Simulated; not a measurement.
# WSr2O6Co, a composed functional: a self-consistent calculation at fixed positions

Program: an electronic-structure code (development build), plane waves with its own PAW datasets. The cell is a slab in vacuum. It was generated, and needn't be a real material.

## Input

Lengths are in Å, energies in eV and positions fractional. Keys for the starting density, mixing and convergence are left out.

```yaml
crystal:
  lattice:
    - [5.504109, 0.0, 0.0]
    - [-2.682326, 4.71643, 0.0]
    - [0.0, 0.0, 11.449195]
  atoms:
    - { symbol: W, position: [0.086269, 0.835409, 0.140037], spin: 1.0 }
    - { symbol: Sr, position: [0.435369, 0.471484, 0.235759], spin: 0.0 }
    - { symbol: Sr, position: [0.764837, 0.219936, 0.043634], spin: 0.0 }
    - { symbol: O, position: [0.507724, 0.041406, 0.237388], spin: 0.0 }
    - { symbol: O, position: [0.314532, 0.221981, 0.030465], spin: 0.0 }
    - { symbol: O, position: [0.792927, 0.69461, 0.046832], spin: 0.0 }
    - { symbol: O, position: [0.991999, 0.503135, 0.24084], spin: 0.0 }
    - { symbol: O, position: [0.988375, 0.040185, 0.232476], spin: 0.0 }
    - { symbol: O, position: [0.307962, 0.697792, 0.04528], spin: 0.0 }
    - { symbol: Co, position: [0.790624, 0.138563, 0.327304], spin: -3.0 }
kpoints:
  mp_grid: { grid: [4, 4, 1], shift: [0.0, 0.5, 0.0] }
magnetization:
  spin_polarized: true
scf:
  occupations: { method: fermi_dirac }
hamiltonian:
  pseudopotentials: { kind: paw }
  xc: { exchange: r2scan, correlation: pbe }
basis:
  ecutwfc: 500
```

## Result

- Free energy: -26050.2756 eV per cell, -2605.0276 eV per atom (its zero depends on the PAW datasets)
- Energy extrapolated to zero smearing: -26050.2504 eV per cell
- Valence electrons: 87
- k-points at the start of the run: 8
- Spin: collinear
- Total spin moment of the cell: about -2.9 μB

Electrons near each atom are the smooth valence density's integral over a sphere (radii in Å: W 1.40, Sr 1.40, O 0.95, Co 1.39). The spheres may overlap, only waves up to 11 Å⁻¹ are summed, and the values aren't ionic charges. The spin moments are the program's own, from other spheres that don't overlap.

| Atom | Electrons | Spin moment, μB |
|---|---|---|
| W 1 | 13.38 | -0.01 |
| Sr 2 | 8.08 | 0.00 |
| Sr 3 | 8.05 | 0.00 |
| O 4 | 5.79 | -0.17 |
| O 5 | 5.57 | 0.00 |
| O 6 | 5.80 | -0.01 |
| O 7 | 5.77 | -0.06 |
| O 8 | 5.96 | -0.05 |
| O 9 | 5.62 | -0.02 |
| Co 10 | 17.34 | -2.10 |

Long-wave Fourier components of the smooth valence density, as its integral over the cell times exp(-iG·r), in electrons:

| h k l | d, Å | Re | Im |
|---|---|---|---|
| 0 0 1 | 11.449 | 29.4 | -58.8 |
| 0 0 2 | 5.725 | -13.7 | -14.9 |
| 1 0 0 | 4.785 | 9.43 | 8.78 |
| 1 -1 0 | 4.723 | -9.31 | 2.66 |
| 0 1 0 | 4.716 | 11.6 | -8.07 |
| 1 0 1 | 4.415 | 9.19 | -17.2 |
| 1 0 -1 | 4.415 | -6.26 | 0.04 |
| 1 -1 1 | 4.366 | 7.47 | -4.74 |
| 1 -1 -1 | 4.366 | -1.56 | -19.7 |
| 0 1 1 | 4.361 | -9.40 | -1.71 |
| 0 1 -1 | 4.361 | 4.47 | 18.4 |
| 0 0 3 | 3.816 | 15.7 | 3.06 |
| 1 0 2 | 3.671 | -18.9 | -8.35 |
| 1 0 -2 | 3.671 | 9.04 | -1.10 |

This state isn't known to be the ground state.
